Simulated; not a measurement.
# SO4Zn, PBE0: a self-consistent calculation at fixed positions

Program: an electronic-structure code (development build), plane waves with its own PAW datasets. The cell matches entry 1539120 of the Crystallography Open Database, at 1.037 times its volume per atom.

## Input

Lengths are in Å, energies in eV and positions fractional. Keys for the starting density, mixing and convergence are left out.

```yaml
crystal:
  lattice:
    - [0.0, 3.632086, 3.632086]
    - [3.632086, 0.0, 3.632086]
    - [3.632086, 3.632086, 0.0]
  atoms:
    - { symbol: S, position: [0.0, 0.0, 0.0] }
    - { symbol: O, position: [0.88, 0.88, 0.88] }
    - { symbol: O, position: [0.88, 0.88, 0.36] }
    - { symbol: O, position: [0.36, 0.88, 0.88] }
    - { symbol: O, position: [0.88, 0.36, 0.88] }
    - { symbol: Zn, position: [0.75, 0.75, 0.75] }
kpoints:
  mp_grid: { grid: [3, 3, 3], shift: [0, 0, 0] }
magnetization:
  spin_polarized: false
scf:
  occupations: { method: fermi_dirac }
hamiltonian:
  pseudopotentials: { kind: paw }
  xc: pbe0
basis:
  ecutwfc: 420
```

## Result

The hybrid ran on the mesh above. Its free energy and density were then corrected to a 4×4×4 mesh, by adding the change that a PBE run showed between the two meshes.

- Free energy: -6485.6553 eV per cell, -1080.9425 eV per atom (its zero depends on the PAW datasets)
- Valence electrons: 42
- k-points at the start of the run: 4
- Spin: not polarised

Electrons near each atom are the smooth valence density's integral over a sphere (radii in Å: S 1.32, O 0.95, Zn 1.40). The spheres may overlap, only waves up to 11 Å⁻¹ are summed, and the values aren't ionic charges.

| Atom | Electrons |
|---|---|
| S 1 | 9.49 |
| O 2 | 6.11 |
| O 3 | 6.11 |
| O 4 | 6.11 |
| O 5 | 6.11 |
| Zn 6 | 15.06 |

Long-wave Fourier components of the smooth valence density, as its integral over the cell times exp(-iG·r), in electrons:

| h k l | d, Å | Re | Im |
|---|---|---|---|
| 0 0 1 | 4.194 | 11.5 | 16.4 |
| 0 1 0 | 4.194 | 11.5 | 16.4 |
| 1 0 0 | 4.194 | 11.5 | 16.4 |
| 1 1 1 | 4.194 | 11.5 | -16.4 |
| 0 1 1 | 3.632 | -4.98 | 0.00 |
| 1 0 1 | 3.632 | -4.98 | 0.00 |
| 1 1 0 | 3.632 | -4.98 | 0.00 |
| 1 2 1 | 2.568 | 9.27 | 0.00 |
| 2 1 1 | 2.568 | 9.27 | 0.00 |
| 0 1 -1 | 2.568 | 9.27 | 0.00 |
| 1 0 -1 | 2.568 | 9.27 | 0.00 |
| 1 1 2 | 2.568 | 9.27 | 0.00 |
| 1 -1 0 | 2.568 | 9.27 | 0.00 |
| 1 2 2 | 2.190 | -3.65 | 1.94 |

This state isn't known to be the ground state.
